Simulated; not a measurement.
# Na15Cl16, PBE: a self-consistent calculation at fixed positions

Program: an electronic-structure code (development build), plane waves with its own PAW datasets. The cell is a crystal's, with a point defect. It was generated, and needn't be a real material.

## Input

Lengths are in Å, energies in eV and positions fractional. Keys for the starting density, mixing and convergence are left out.

```yaml
crystal:
  lattice:
    - [-5.66455389, 5.66455389, 5.66455389]
    - [5.66455389, -5.66455389, 5.66455389]
    - [5.66455389, 5.66455389, -5.66455389]
  atoms:
    - { symbol: Na, position: [0.0, 0.25, 0.75] }
    - { symbol: Na, position: [0.0, 0.5, 0.5] }
    - { symbol: Na, position: [0.0, 0.75, 0.25] }
    - { symbol: Na, position: [0.25, 0.0, 0.75] }
    - { symbol: Na, position: [0.25, 0.25, 0.5] }
    - { symbol: Na, position: [0.25, 0.5, 0.25] }
    - { symbol: Na, position: [0.25, 0.75, 0.0] }
    - { symbol: Na, position: [0.5, 0.0, 0.5] }
    - { symbol: Na, position: [0.5, 0.25, 0.25] }
    - { symbol: Na, position: [0.5, 0.5, 0.0] }
    - { symbol: Na, position: [0.5, 0.75, 0.75] }
    - { symbol: Na, position: [0.75, 0.0, 0.25] }
    - { symbol: Na, position: [0.75, 0.25, 0.0] }
    - { symbol: Na, position: [0.75, 0.5, 0.75] }
    - { symbol: Na, position: [0.75, 0.75, 0.5] }
    - { symbol: Cl, position: [0.5, 0.5, 0.5] }
    - { symbol: Cl, position: [0.5, 0.75, 0.25] }
    - { symbol: Cl, position: [0.5, 0.0, 0.0] }
    - { symbol: Cl, position: [0.5, 0.25, 0.75] }
    - { symbol: Cl, position: [0.75, 0.5, 0.25] }
    - { symbol: Cl, position: [0.75, 0.75, 0.0], spin: 0.1667 }
    - { symbol: Cl, position: [0.75, 0.0, 0.75], spin: 0.1667 }
    - { symbol: Cl, position: [0.75, 0.25, 0.5] }
    - { symbol: Cl, position: [0.0, 0.5, 0.0] }
    - { symbol: Cl, position: [0.0, 0.75, 0.75], spin: 0.1667 }
    - { symbol: Cl, position: [0.0, 0.0, 0.5] }
    - { symbol: Cl, position: [0.0, 0.25, 0.25], spin: 0.1667 }
    - { symbol: Cl, position: [0.25, 0.5, 0.75] }
    - { symbol: Cl, position: [0.25, 0.75, 0.5] }
    - { symbol: Cl, position: [0.25, 0.0, 0.25], spin: 0.1667 }
    - { symbol: Cl, position: [0.25, 0.25, 0.0], spin: 0.1667 }
kpoints:
  mp_grid: { grid: [3, 3, 3], shift: [0.5, 0.5, 0.5] }
magnetization:
  spin_polarized: true
scf:
  occupations: { method: fermi_dirac }
hamiltonian:
  pseudopotentials: { kind: paw }
  xc: pbe
basis:
  ecutwfc: 420
```

## Result

- Free energy: -39621.7091 eV per cell, -1278.1196 eV per atom (its zero depends on the PAW datasets)
- Energy extrapolated to zero smearing: -39621.5182 eV per cell
- Valence electrons: 247
- k-points at the start of the run: 4
- Spin: collinear, with every site's spin moment under 0.01 μB

Electrons near each atom are the smooth valence density's integral over a sphere (radii in Å: Na 1.40, Cl 1.28). The spheres may overlap, only waves up to 11 Å⁻¹ are summed, and the values aren't ionic charges.

| Atom | Electrons |
|---|---|
| Na 1 | 8.25 |
| Na 2 | 8.25 |
| Na 3 | 8.25 |
| Na 4 | 8.25 |
| Na 5 | 8.25 |
| Na 6 | 8.25 |
| Na 7 | 8.25 |
| Na 8 | 8.25 |
| Na 9 | 8.25 |
| Na 10 | 8.25 |
| Na 11 | 8.25 |
| Na 12 | 8.25 |
| Na 13 | 8.25 |
| Na 14 | 8.25 |
| Na 15 | 8.25 |
| Cl 16 | 6.24 |
| Cl 17 | 6.24 |
| Cl 18 | 6.24 |
| Cl 19 | 6.24 |
| Cl 20 | 6.24 |
| Cl 21 | 6.19 |
| Cl 22 | 6.19 |
| Cl 23 | 6.24 |
| Cl 24 | 6.24 |
| Cl 25 | 6.19 |
| Cl 26 | 6.24 |
| Cl 27 | 6.19 |
| Cl 28 | 6.24 |
| Cl 29 | 6.24 |
| Cl 30 | 6.19 |
| Cl 31 | 6.19 |

Long-wave Fourier components of the smooth valence density, as its integral over the cell times exp(-iG·r), in electrons:

| h k l | d, Å | Re | Im |
|---|---|---|---|
| 0 0 1 | 8.011 | -8.32 | 0.00 |
| 0 1 0 | 8.011 | -8.32 | 0.00 |
| 0 1 -1 | 8.011 | -8.32 | 0.00 |
| 1 0 0 | 8.011 | -8.32 | 0.00 |
| 1 0 -1 | 8.011 | -8.32 | 0.00 |
| 1 -1 0 | 8.011 | -8.32 | 0.00 |
| 1 1 -1 | 5.665 | -7.88 | 0.00 |
| 1 -1 1 | 5.665 | -7.88 | 0.00 |
| 1 -1 -1 | 5.665 | -7.88 | 0.00 |
| 0 1 1 | 4.625 | -7.58 | 0.00 |
| 0 1 -2 | 4.625 | -7.58 | 0.00 |
| 0 2 -1 | 4.625 | -7.58 | 0.00 |
| 1 0 1 | 4.625 | -7.58 | 0.00 |
| 1 0 -2 | 4.625 | -7.58 | 0.00 |

This state isn't known to be the ground state.
